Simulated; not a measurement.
# SrS2Cu2, r2SCAN0: a self-consistent calculation at fixed positions

Program: an electronic-structure code (development build), plane waves with its own PAW datasets. The cell is a known structure type with other elements put in, then strained and with its atoms displaced. It was generated, and needn't be a real material.

## Input

Lengths are in Å, energies in eV and positions fractional. Keys for the starting density, mixing and convergence are left out.

```yaml
crystal:
  lattice:
    - [-0.064127, 3.87956, 0.102382]
    - [3.818806, -0.064127, -0.001186]
    - [1.879275, 1.740642, -6.250303]
  atoms:
    - { symbol: Sr, position: [0.996084, 0.991762, 0.001175] }
    - { symbol: S, position: [0.361797, 0.351122, 0.279397] }
    - { symbol: S, position: [0.649262, 0.633678, 0.723719] }
    - { symbol: Cu, position: [0.747205, 0.25155, 0.501895], spin: 1.0 }
    - { symbol: Cu, position: [0.251374, 0.746007, 0.501205], spin: 1.0 }
kpoints:
  mp_grid: { grid: [3, 3, 2], shift: [0, 0, 0] }
magnetization:
  spin_polarized: true
scf:
  occupations: { method: fermi_dirac, width: 0.1373 }
hamiltonian:
  pseudopotentials: { kind: paw }
  xc: r2scan0
basis:
  ecutwfc: 500
```

## Result

The hybrid ran on the mesh above. Its free energy and density were then corrected to a 5×5×3 mesh, by adding the change that an r2SCAN run showed between the two meshes.

- Free energy: -18629.8824 eV per cell, -3725.9765 eV per atom (its zero depends on the PAW datasets)
- Valence electrons: 60
- k-points at the start of the run: 10
- Spin: collinear, with every site's spin moment under 0.01 μB

Electrons near each atom are the smooth valence density's integral over a sphere (radii in Å: Sr 1.40, S 1.32, Cu 1.40). The spheres may overlap, only waves up to 11 Å⁻¹ are summed, and the values aren't ionic charges.

| Atom | Electrons |
|---|---|
| Sr 1 | 7.96 |
| S 2 | 5.49 |
| S 3 | 5.49 |
| Cu 4 | 18.75 |
| Cu 5 | 18.75 |

Long-wave Fourier components of the smooth valence density, as its integral over the cell times exp(-iG·r), in electrons:

| h k l | d, Å | Re | Im |
|---|---|---|---|
| 0 0 1 | 6.294 | -29.3 | 0.30 |
| 1 0 0 | 3.759 | 0.79 | 0.30 |
| 0 1 0 | 3.654 | 0.55 | 0.07 |
| 0 1 1 | 3.652 | 1.56 | 0.07 |
| 1 0 1 | 3.649 | 1.19 | 0.31 |
| 0 0 2 | 3.147 | 29.2 | -0.55 |
| 1 0 -1 | 2.925 | 9.35 | 0.04 |
| 0 1 -1 | 2.825 | 8.77 | 0.49 |
| 0 1 2 | 2.823 | 7.64 | 0.28 |
| 1 0 2 | 2.774 | 7.71 | -0.16 |
| 1 -1 0 | 2.765 | -19.5 | -0.41 |
| 1 1 1 | 2.675 | -19.6 | 0.22 |
| 1 -1 -1 | 2.567 | 30.3 | 0.15 |
| 1 -1 1 | 2.498 | 29.8 | -0.42 |

This state isn't known to be the ground state.
